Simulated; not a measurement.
# Cs2Co2S6, a composed functional: a self-consistent calculation at fixed positions

Program: an electronic-structure code (development build), plane waves with its own PAW datasets. The cell is a known structure type with other elements put in, then strained and with its atoms displaced. It was generated, and needn't be a real material.

## Input

Lengths are in Å, energies in eV and positions fractional. Keys for the starting density, mixing and convergence are left out.

```yaml
crystal:
  lattice:
    - [6.925527, 0.01105, 0.017562]
    - [-3.453194, 6.016569, 0.010956]
    - [0.014708, 0.019087, 5.791908]
  atoms:
    - { symbol: Cs, position: [0.330487, 0.672111, 0.74494] }
    - { symbol: Cs, position: [0.661479, 0.336116, 0.252476] }
    - { symbol: Co, position: [0.00955, 0.006691, 0.006925] }
    - { symbol: Co, position: [0.011209, 0.003218, 0.490822] }
    - { symbol: S, position: [0.153373, 0.848629, 0.256854] }
    - { symbol: S, position: [0.308099, 0.154454, 0.756908] }
    - { symbol: S, position: [0.160982, 0.311642, 0.251132] }
    - { symbol: S, position: [0.84342, 0.15643, 0.745454] }
    - { symbol: S, position: [0.682552, 0.844501, 0.249847] }
    - { symbol: S, position: [0.854923, 0.691422, 0.74248] }
kpoints:
  mp_grid: { grid: [3, 3, 3], shift: [0.5, 0.0, 0.5] }
magnetization:
  spin_polarized: false
scf:
  occupations: { method: fermi_dirac }
  lower_state_search: "off"
hamiltonian:
  pseudopotentials: { kind: paw }
  xc: { exchange: rpw86, correlation: lyp }
basis:
  ecutwfc: 420
```

## Result

- Free energy: -27256.9422 eV per cell, -2725.6942 eV per atom (its zero depends on the PAW datasets)
- Energy extrapolated to zero smearing: -27256.6717 eV per cell
- Valence electrons: 88
- k-points at the start of the run: 14
- Spin: not polarised

Electrons near each atom are the smooth valence density's integral over a sphere (radii in Å: Cs 1.40, Co 1.39, S 1.32). The spheres may overlap, only waves up to 11 Å⁻¹ are summed, and the values aren't ionic charges.

| Atom | Electrons |
|---|---|
| Cs 1 | 6.70 |
| Cs 2 | 6.70 |
| Co 3 | 16.76 |
| Co 4 | 16.82 |
| S 5 | 5.24 |
| S 6 | 5.19 |
| S 7 | 5.20 |
| S 8 | 5.15 |
| S 9 | 5.15 |
| S 10 | 5.16 |

Long-wave Fourier components of the smooth valence density, as its integral over the cell times exp(-iG·r), in electrons:

| h k l | d, Å | Re | Im |
|---|---|---|---|
| 0 1 0 | 6.022 | 32.0 | -0.84 |
| 1 0 0 | 6.012 | 31.6 | -2.49 |
| 1 -1 0 | 5.995 | 31.6 | -1.55 |
| 0 0 1 | 5.792 | -0.69 | -1.54 |
| 0 1 1 | 4.188 | -2.81 | -1.96 |
| 1 0 1 | 4.187 | 2.49 | -0.77 |
| 1 -1 1 | 4.168 | -2.49 | -1.72 |
| 1 -1 -1 | 4.163 | 2.95 | 2.62 |
| 0 1 -1 | 4.161 | 3.04 | 0.53 |
| 1 0 -1 | 4.155 | -2.88 | 0.74 |
| 1 1 0 | 3.478 | 28.1 | -2.47 |
| 1 -2 0 | 3.469 | 28.1 | 0.58 |
| 2 -1 0 | 3.463 | 27.9 | -3.25 |
| 0 2 0 | 3.011 | 14.4 | -1.31 |

This state isn't known to be the ground state.
